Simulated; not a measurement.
# Cd2Zn2Ca, r2SCAN: a self-consistent calculation at fixed positions

Program: an electronic-structure code (development build), plane waves with its own PAW datasets. The cell is a known structure type with other elements put in, then strained and with its atoms displaced. It was generated, and needn't be a real material.

## Input

Lengths are in Å, energies in eV and positions fractional. Keys for the starting density, mixing and convergence are left out.

```yaml
crystal:
  lattice:
    - [2.086436, 3.631988, -0.015028]
    - [-2.107762, 3.6443, -0.006277]
    - [-0.014301, -0.020101, 6.809708]
  atoms:
    - { symbol: Cd, position: [0.360094, 0.341148, 0.622845] }
    - { symbol: Cd, position: [0.682104, 0.645417, 0.359003] }
    - { symbol: Zn, position: [0.339176, 0.356312, 0.248236] }
    - { symbol: Zn, position: [0.680844, 0.675251, 0.755543] }
    - { symbol: Ca, position: [0.007688, 0.000384, 0.006792] }
kpoints:
  mp_grid: { grid: [5, 5, 3], shift: [0.0, 0.0, 0.5] }
magnetization:
  spin_polarized: false
scf:
  occupations: { method: fermi_dirac }
  lower_state_search: "off"
hamiltonian:
  pseudopotentials: { kind: paw }
  xc: r2scan
basis:
  ecutwfc: 500
```

## Result

- Free energy: -25008.9964 eV per cell, -5001.7993 eV per atom (its zero depends on the PAW datasets)
- Energy extrapolated to zero smearing: -25008.9670 eV per cell
- Valence electrons: 74
- k-points at the start of the run: 38
- Spin: not polarised

Electrons near each atom are the smooth valence density's integral over a sphere (radii in Å: Cd 1.40, Zn 1.40, Ca 1.40). The spheres may overlap, only waves up to 11 Å⁻¹ are summed, and the values aren't ionic charges.

| Atom | Electrons |
|---|---|
| Cd 1 | 18.98 |
| Cd 2 | 19.00 |
| Zn 3 | 11.57 |
| Zn 4 | 11.43 |
| Ca 5 | 8.44 |

Long-wave Fourier components of the smooth valence density, as its integral over the cell times exp(-iG·r), in electrons:

| h k l | d, Å | Re | Im |
|---|---|---|---|
| 0 0 1 | 6.810 | -15.6 | -1.79 |
| 0 1 0 | 3.643 | -20.9 | 0.24 |
| 1 1 0 | 3.638 | -14.0 | 2.18 |
| 1 0 0 | 3.624 | -18.2 | 2.36 |
| 0 0 2 | 3.405 | -14.4 | -0.39 |
| 1 1 -1 | 3.217 | 16.7 | -1.60 |
| 0 1 1 | 3.213 | 18.7 | 4.18 |
| 0 1 -1 | 3.211 | 14.3 | -0.95 |
| 1 0 -1 | 3.208 | 13.6 | 0.62 |
| 1 1 1 | 3.201 | 8.88 | -2.78 |
| 1 0 1 | 3.191 | 17.7 | -1.45 |
| 1 1 -2 | 2.493 | -8.82 | 3.43 |
| 1 0 -2 | 2.490 | 32.6 | -5.19 |
| 0 1 2 | 2.488 | -5.35 | -4.09 |

This state isn't known to be the ground state.
